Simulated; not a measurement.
# Hg4Br4Cu4Cl4, PBE: a self-consistent calculation at fixed positions

Program: an electronic-structure code (development build), plane waves with its own PAW datasets. The cell is a known structure type with other elements put in, at an estimated volume. It was generated, and needn't be a real material.

## Input

Lengths are in Å, energies in eV and positions fractional. Keys for the starting density, mixing and convergence are left out.

```yaml
crystal:
  lattice:
    - [7.045734, 0.0, 0.0]
    - [0.0, 12.942239, 0.0]
    - [0.0, 0.0, 4.314654]
  atoms:
    - { symbol: Hg, position: [0.10824, 0.2606, 0.0] }
    - { symbol: Hg, position: [0.89176, 0.7394, 0.0] }
    - { symbol: Hg, position: [0.60824, 0.2394, 0.0] }
    - { symbol: Hg, position: [0.39176, 0.7606, 0.0] }
    - { symbol: Br, position: [0.3394, 0.1118, 0.0] }
    - { symbol: Br, position: [0.6606, 0.8882, 0.0] }
    - { symbol: Br, position: [0.8394, 0.3882, 0.0] }
    - { symbol: Br, position: [0.1606, 0.6118, 0.0] }
    - { symbol: Cu, position: [0.2445, 0.0461, 0.5] }
    - { symbol: Cu, position: [0.7555, 0.9539, 0.5] }
    - { symbol: Cu, position: [0.7445, 0.4539, 0.5] }
    - { symbol: Cu, position: [0.2555, 0.5461, 0.5] }
    - { symbol: Cl, position: [0.3545, 0.3767, 0.5] }
    - { symbol: Cl, position: [0.6455, 0.6233, 0.5] }
    - { symbol: Cl, position: [0.8545, 0.1233, 0.5] }
    - { symbol: Cl, position: [0.1455, 0.8767, 0.5] }
kpoints:
  mp_grid: { grid: [3, 2, 4], shift: [0.0, 0.5, 0.5] }
magnetization:
  spin_polarized: false
scf:
  occupations: { method: methfessel_paxton, width: 0.012 }
  lower_state_search: "off"
hamiltonian:
  pseudopotentials: { kind: paw }
  xc: pbe
basis:
  ecutwfc: 420
```

## Result

- Free energy: -97204.1630 eV per cell, -6075.2602 eV per atom (its zero depends on the PAW datasets)
- Energy extrapolated to zero smearing: -97204.1630 eV per cell
- Valence electrons: 212
- k-points at the start of the run: 4
- Spin: not polarised

Electrons near each atom are the smooth valence density's integral over a sphere (radii in Å: Hg 1.40, Br 1.40, Cu 1.40, Cl 1.28). The spheres may overlap, only waves up to 11 Å⁻¹ are summed, and the values aren't ionic charges.

| Atom | Electrons |
|---|---|
| Hg 1 | 18.61 |
| Hg 2 | 18.61 |
| Hg 3 | 18.61 |
| Hg 4 | 18.61 |
| Br 5 | 6.26 |
| Br 6 | 6.26 |
| Br 7 | 6.26 |
| Br 8 | 6.26 |
| Cu 9 | 18.41 |
| Cu 10 | 18.41 |
| Cu 11 | 18.41 |
| Cu 12 | 18.41 |
| Cl 13 | 6.18 |
| Cl 14 | 6.18 |
| Cl 15 | 6.18 |
| Cl 16 | 6.18 |

Long-wave Fourier components of the smooth valence density, as its integral over the cell times exp(-iG·r), in electrons:

| h k l | d, Å | Re | Im |
|---|---|---|---|
| 0 2 0 | 6.471 | -6.90 | 0.00 |
| 1 1 0 | 6.188 | 0.09 | 0.00 |
| 1 -1 0 | 6.188 | 0.09 | 0.00 |
| 1 2 0 | 4.766 | -30.4 | 0.00 |
| 1 -2 0 | 4.766 | 30.4 | 0.00 |
| 0 0 1 | 4.315 | -5.45 | 0.00 |
| 1 3 0 | 3.679 | 6.87 | 0.00 |
| 1 -3 0 | 3.679 | 6.87 | 0.00 |
| 0 2 1 | 3.590 | -106 | 0.00 |
| 0 2 -1 | 3.590 | -106 | 0.00 |
| 1 1 1 | 3.539 | -18.3 | 0.00 |
| 1 1 -1 | 3.539 | -18.3 | 0.00 |
| 1 -1 1 | 3.539 | -18.3 | 0.00 |
| 1 -1 -1 | 3.539 | -18.3 | 0.00 |

This state isn't known to be the ground state.
